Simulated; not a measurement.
# BaF6Cr, PBE: a self-consistent calculation at fixed positions

Program: an electronic-structure code (development build), plane waves with its own PAW datasets. The cell is strained, with displaced atoms. It was generated, and needn't be a real material.

## Input

Lengths are in Å, energies in eV and positions fractional. Keys for the starting density, mixing and convergence are left out.

```yaml
crystal:
  lattice:
    - [3.653106, 2.146387, 2.388619]
    - [-3.602607, 2.096923, 2.354827]
    - [-0.017588, -4.30201, 2.423919]
  atoms:
    - { symbol: Ba, position: [0.500542, 0.499202, 0.494095] }
    - { symbol: F, position: [0.264559, 0.901582, 0.254231] }
    - { symbol: F, position: [0.256753, 0.255872, 0.885779] }
    - { symbol: F, position: [0.913678, 0.265759, 0.274954] }
    - { symbol: F, position: [0.746153, 0.119756, 0.748164] }
    - { symbol: F, position: [0.098016, 0.737586, 0.744328] }
    - { symbol: F, position: [0.75479, 0.731594, 0.09899] }
    - { symbol: Cr, position: [0.992929, 0.985683, 0.992147] }
kpoints:
  mp_grid: { grid: [4, 4, 4], shift: [0.0, 0.0, 0.5] }
magnetization:
  spin_polarized: false
scf:
  occupations: { method: fermi_dirac }
  lower_state_search: "off"
hamiltonian:
  pseudopotentials: { kind: paw }
  xc: pbe
basis:
  ecutwfc: 420
```

## Result

- Free energy: -14184.2952 eV per cell, -1773.0369 eV per atom (its zero depends on the PAW datasets)
- Energy extrapolated to zero smearing: -14184.1167 eV per cell
- Valence electrons: 66
- k-points at the start of the run: 32
- Spin: not polarised

Electrons near each atom are the smooth valence density's integral over a sphere (radii in Å: Ba 1.40, F 0.96, Cr 1.40). The spheres may overlap, only waves up to 11 Å⁻¹ are summed, and the values aren't ionic charges.

| Atom | Electrons |
|---|---|
| Ba 1 | 7.31 |
| F 2 | 6.72 |
| F 3 | 6.70 |
| F 4 | 6.70 |
| F 5 | 6.72 |
| F 6 | 6.73 |
| F 7 | 6.74 |
| Cr 8 | 15.38 |

Long-wave Fourier components of the smooth valence density, as its integral over the cell times exp(-iG·r), in electrons:

| h k l | d, Å | Re | Im |
|---|---|---|---|
| 0 0 1 | 4.822 | 13.8 | 0.87 |
| 1 0 0 | 4.755 | 15.1 | 0.12 |
| 0 1 0 | 4.686 | 13.0 | 0.20 |
| 1 0 -1 | 3.710 | 11.9 | -0.10 |
| 0 1 -1 | 3.666 | 10.9 | 1.37 |
| 1 -1 0 | 3.627 | 11.1 | -1.45 |
| 1 0 1 | 3.134 | 13.9 | 1.00 |
| 0 1 1 | 3.121 | 15.1 | 2.25 |
| 1 1 0 | 3.107 | 13.5 | 0.29 |
| 1 1 -1 | 2.913 | 15.3 | 0.61 |
| 1 -1 -1 | 2.904 | 14.7 | -1.79 |
| 1 -1 1 | 2.893 | 14.8 | -1.23 |
| 0 0 2 | 2.411 | -6.70 | 2.42 |
| 1 1 1 | 2.389 | -18.6 | 2.72 |

This state isn't known to be the ground state.
